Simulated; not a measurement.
# Ge4Yb8, PBEsol: a self-consistent calculation at fixed positions

Program: an electronic-structure code (development build), plane waves with its own PAW datasets. The cell matches entry 1531858 of the Crystallography Open Database, at 1.011 times its volume per atom.

## Input

Lengths are in Å, energies in eV and positions fractional. Keys for the starting density, mixing and convergence are left out.

```yaml
crystal:
  lattice:
    - [7.59572986, 0.0, 0.0]
    - [0.0, 4.84030784, 0.0]
    - [0.0, 0.0, 9.0562541]
  atoms:
    - { symbol: Ge, position: [0.2527, 0.25, 0.394] }
    - { symbol: Ge, position: [0.2473, 0.75, 0.894] }
    - { symbol: Ge, position: [0.7527, 0.25, 0.106] }
    - { symbol: Ge, position: [0.7473, 0.75, 0.606] }
    - { symbol: Yb, position: [0.02094, 0.25, 0.68091] }
    - { symbol: Yb, position: [0.47906, 0.75, 0.18091] }
    - { symbol: Yb, position: [0.52094, 0.25, 0.81909] }
    - { symbol: Yb, position: [0.97906, 0.75, 0.31909] }
    - { symbol: Yb, position: [0.15515, 0.25, 0.07414] }
    - { symbol: Yb, position: [0.34485, 0.75, 0.57414] }
    - { symbol: Yb, position: [0.65515, 0.25, 0.42586] }
    - { symbol: Yb, position: [0.84485, 0.75, 0.92586] }
kpoints:
  mp_grid: { grid: [3, 4, 2], shift: [0.0, 0.0, 0.5] }
magnetization:
  spin_polarized: false
scf:
  occupations: { method: fermi_dirac }
  lower_state_search: "off"
hamiltonian:
  pseudopotentials: { kind: paw }
  xc: pbesol
basis:
  ecutwfc: 420
```

## Result

- Free energy: -126433.3969 eV per cell, -10536.1164 eV per atom (its zero depends on the PAW datasets)
- Energy extrapolated to zero smearing: -126433.0871 eV per cell
- Valence electrons: 248
- k-points at the start of the run: 6
- Spin: not polarised

Electrons near each atom are the smooth valence density's integral over a sphere (radii in Å: Ge 1.40, Yb 1.40). The spheres may overlap, only waves up to 11 Å⁻¹ are summed, and the values aren't ionic charges.

| Atom | Electrons |
|---|---|
| Ge 1 | 12.91 |
| Ge 2 | 12.91 |
| Ge 3 | 12.91 |
| Ge 4 | 12.91 |
| Yb 5 | 21.98 |
| Yb 6 | 21.98 |
| Yb 7 | 21.98 |
| Yb 8 | 21.98 |
| Yb 9 | 22.06 |
| Yb 10 | 22.06 |
| Yb 11 | 22.06 |
| Yb 12 | 22.06 |

Long-wave Fourier components of the smooth valence density, as its integral over the cell times exp(-iG·r), in electrons:

| h k l | d, Å | Re | Im |
|---|---|---|---|
| 1 0 1 | 5.820 | 7.89 | 0.00 |
| 1 0 -1 | 5.820 | 7.89 | 0.00 |
| 0 0 2 | 4.528 | 7.29 | 0.00 |
| 0 1 1 | 4.269 | 7.00 | 0.00 |
| 0 1 -1 | 4.269 | -7.00 | 0.00 |
| 1 0 2 | 3.889 | -13.9 | 0.00 |
| 1 0 -2 | 3.889 | 13.9 | 0.00 |
| 2 0 0 | 3.798 | 0.11 | 0.00 |
| 1 1 1 | 3.721 | -15.9 | 0.00 |
| 1 1 -1 | 3.721 | -15.9 | 0.00 |
| 1 -1 1 | 3.721 | 15.9 | 0.00 |
| 1 -1 -1 | 3.721 | 15.9 | 0.00 |
| 2 0 1 | 3.502 | -12.1 | 0.00 |
| 2 0 -1 | 3.502 | 12.1 | 0.00 |

This state isn't known to be the ground state.
